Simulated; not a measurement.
# V4Ga10, PBE: a self-consistent calculation at fixed positions

Program: an electronic-structure code (development build), plane waves with its own PAW datasets. The cell is strained, with displaced atoms. It was generated, and needn't be a real material.

## Input

Lengths are in Å, energies in eV and positions fractional. Keys for the starting density, mixing and convergence are left out.

```yaml
crystal:
  lattice:
    - [8.781636, -0.102981, -0.066293]
    - [-0.102981, 8.806462, 0.022733]
    - [-0.019907, 0.006826, 2.650438]
  atoms:
    - { symbol: V, position: [0.282501, 0.785862, 0.581428] }
    - { symbol: V, position: [0.148735, 0.329641, 0.365578] }
    - { symbol: V, position: [0.665051, 0.182739, 0.445239] }
    - { symbol: V, position: [0.822609, 0.706085, 0.512494] }
    - { symbol: Ga, position: [0.284001, 0.535257, 0.992187] }
    - { symbol: Ga, position: [0.412821, 0.335479, 0.888297] }
    - { symbol: Ga, position: [0.735928, 0.470184, 0.01506] }
    - { symbol: Ga, position: [0.557042, 0.685931, 0.121277] }
    - { symbol: Ga, position: [0.78647, 0.003215, 0.015153] }
    - { symbol: Ga, position: [0.982863, 0.195109, 0.881202] }
    - { symbol: Ga, position: [0.15612, 0.04592, 0.969437] }
    - { symbol: Ga, position: [0.067168, 0.776499, 0.924986] }
    - { symbol: Ga, position: [0.511281, 0.98839, 0.095812] }
    - { symbol: Ga, position: [0.96277, 0.510695, 0.024312] }
kpoints:
  mp_grid: { grid: [2, 2, 7], shift: [0.0, 0.0, 0.5] }
magnetization:
  spin_polarized: false
scf:
  occupations: { method: fermi_dirac }
  lower_state_search: "off"
hamiltonian:
  pseudopotentials: { kind: paw }
  xc: pbe
basis:
  ecutwfc: 420
```

## Result

- Free energy: -49473.4125 eV per cell, -3533.8152 eV per atom (its zero depends on the PAW datasets)
- Energy extrapolated to zero smearing: -49473.2862 eV per cell
- Valence electrons: 182
- k-points at the start of the run: 16
- Spin: not polarised

Electrons near each atom are the smooth valence density's integral over a sphere (radii in Å: V 1.40, Ga 1.40). The spheres may overlap, only waves up to 11 Å⁻¹ are summed, and the values aren't ionic charges.

| Atom | Electrons |
|---|---|
| V 1 | 12.58 |
| V 2 | 12.79 |
| V 3 | 12.46 |
| V 4 | 12.54 |
| Ga 5 | 12.74 |
| Ga 6 | 12.36 |
| Ga 7 | 12.68 |
| Ga 8 | 12.22 |
| Ga 9 | 12.59 |
| Ga 10 | 12.95 |
| Ga 11 | 12.52 |
| Ga 12 | 12.81 |
| Ga 13 | 12.30 |
| Ga 14 | 12.86 |

Long-wave Fourier components of the smooth valence density, as its integral over the cell times exp(-iG·r), in electrons:

| h k l | d, Å | Re | Im |
|---|---|---|---|
| 0 1 0 | 8.805 | -6.39 | 1.49 |
| 1 0 0 | 8.779 | 11.1 | -0.42 |
| 1 -1 0 | 6.291 | -3.96 | 6.58 |
| 1 1 0 | 6.145 | -2.44 | 1.95 |
| 0 2 0 | 4.402 | -1.05 | -8.47 |
| 2 0 0 | 4.389 | -7.20 | -9.28 |
| 1 -2 0 | 3.973 | -23.0 | 13.6 |
| 2 -1 0 | 3.966 | 13.2 | -11.0 |
| 1 2 0 | 3.899 | 15.6 | 5.39 |
| 2 1 0 | 3.892 | -2.55 | -20.8 |
| 2 -2 0 | 3.145 | -7.91 | 9.70 |
| 2 2 0 | 3.073 | -20.2 | 5.70 |
| 0 3 0 | 2.935 | 6.73 | -18.9 |
| 3 0 0 | 2.926 | -3.97 | -6.63 |

This state isn't known to be the ground state.
